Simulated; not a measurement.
# BNdPd3, PBE: a self-consistent calculation at fixed positions

Program: an electronic-structure code (development build), plane waves with its own PAW datasets. The cell is a crystal's, with a point defect. It was generated, and needn't be a real material.

## Input

Lengths are in Å, energies in eV and positions fractional. Keys for the starting density, mixing and convergence are left out.

```yaml
crystal:
  lattice:
    - [4.203068, -0.008986, 0.035186]
    - [-0.008986, 4.267988, -0.050864]
    - [0.035186, -0.050864, 4.208289]
  atoms:
    - { symbol: B, position: [0.502457, 0.493017, 0.500814] }
    - { symbol: Nd, position: [0.010393, 0.997118, 0.995865], spin: 3.0 }
    - { symbol: Pd, position: [0.997868, 0.501755, 0.509752], spin: 1.0 }
    - { symbol: Pd, position: [0.505775, 0.995508, 0.487027], spin: 1.0 }
    - { symbol: Pd, position: [0.504509, 0.504298, 0.99875], spin: 1.0 }
kpoints:
  mp_grid: { grid: [4, 4, 4], shift: [0.0, 0.0, 0.0] }
magnetization:
  spin_polarized: true
scf:
  occupations: { method: fermi_dirac, width: 0.041 }
hamiltonian:
  pseudopotentials: { kind: paw }
  xc: pbe
basis:
  ecutwfc: 420
```

## Result

- Free energy: -28407.6422 eV per cell, -5681.5284 eV per atom (its zero depends on the PAW datasets)
- Energy extrapolated to zero smearing: -28407.6244 eV per cell
- Valence electrons: 71
- k-points at the start of the run: 36
- Spin: collinear
- Total spin moment of the cell: about 3.1 μB

Electrons near each atom are the smooth valence density's integral over a sphere (radii in Å: B 1.15, Nd 1.40, Pd 1.40). The spheres may overlap, only waves up to 11 Å⁻¹ are summed, and the values aren't ionic charges. The spin moments are the program's own, from other spheres that don't overlap.

| Atom | Electrons | Spin moment, μB |
|---|---|---|
| B 1 | 3.26 | -0.03 |
| Nd 2 | 11.67 | 3.15 |
| Pd 3 | 17.60 | -0.03 |
| Pd 4 | 17.58 | -0.03 |
| Pd 5 | 17.60 | -0.03 |

Long-wave Fourier components of the smooth valence density, as its integral over the cell times exp(-iG·r), in electrons:

| h k l | d, Å | Re | Im |
|---|---|---|---|
| 0 1 0 | 4.267 | -7.10 | 1.03 |
| 0 0 1 | 4.207 | -7.02 | 0.08 |
| 1 0 0 | 4.203 | -7.09 | 0.54 |
| 0 1 -1 | 3.032 | -3.72 | 1.65 |
| 1 -1 0 | 3.000 | -3.75 | -0.18 |
| 1 0 1 | 2.998 | -3.74 | 1.04 |
| 1 1 0 | 2.988 | -3.78 | -0.84 |
| 0 1 1 | 2.961 | -3.73 | -1.54 |
| 1 0 -1 | 2.949 | -3.83 | -2.40 |
| 1 -1 1 | 2.477 | 33.1 | -0.34 |
| 1 1 -1 | 2.442 | 32.5 | -1.24 |
| 1 1 1 | 2.431 | 32.4 | -0.43 |
| 1 -1 -1 | 2.410 | 32.0 | -1.11 |
| 0 2 0 | 2.134 | 28.6 | 0.03 |

This state isn't known to be the ground state. An open f shell has many self-consistent states, and a run often ends in a higher one.
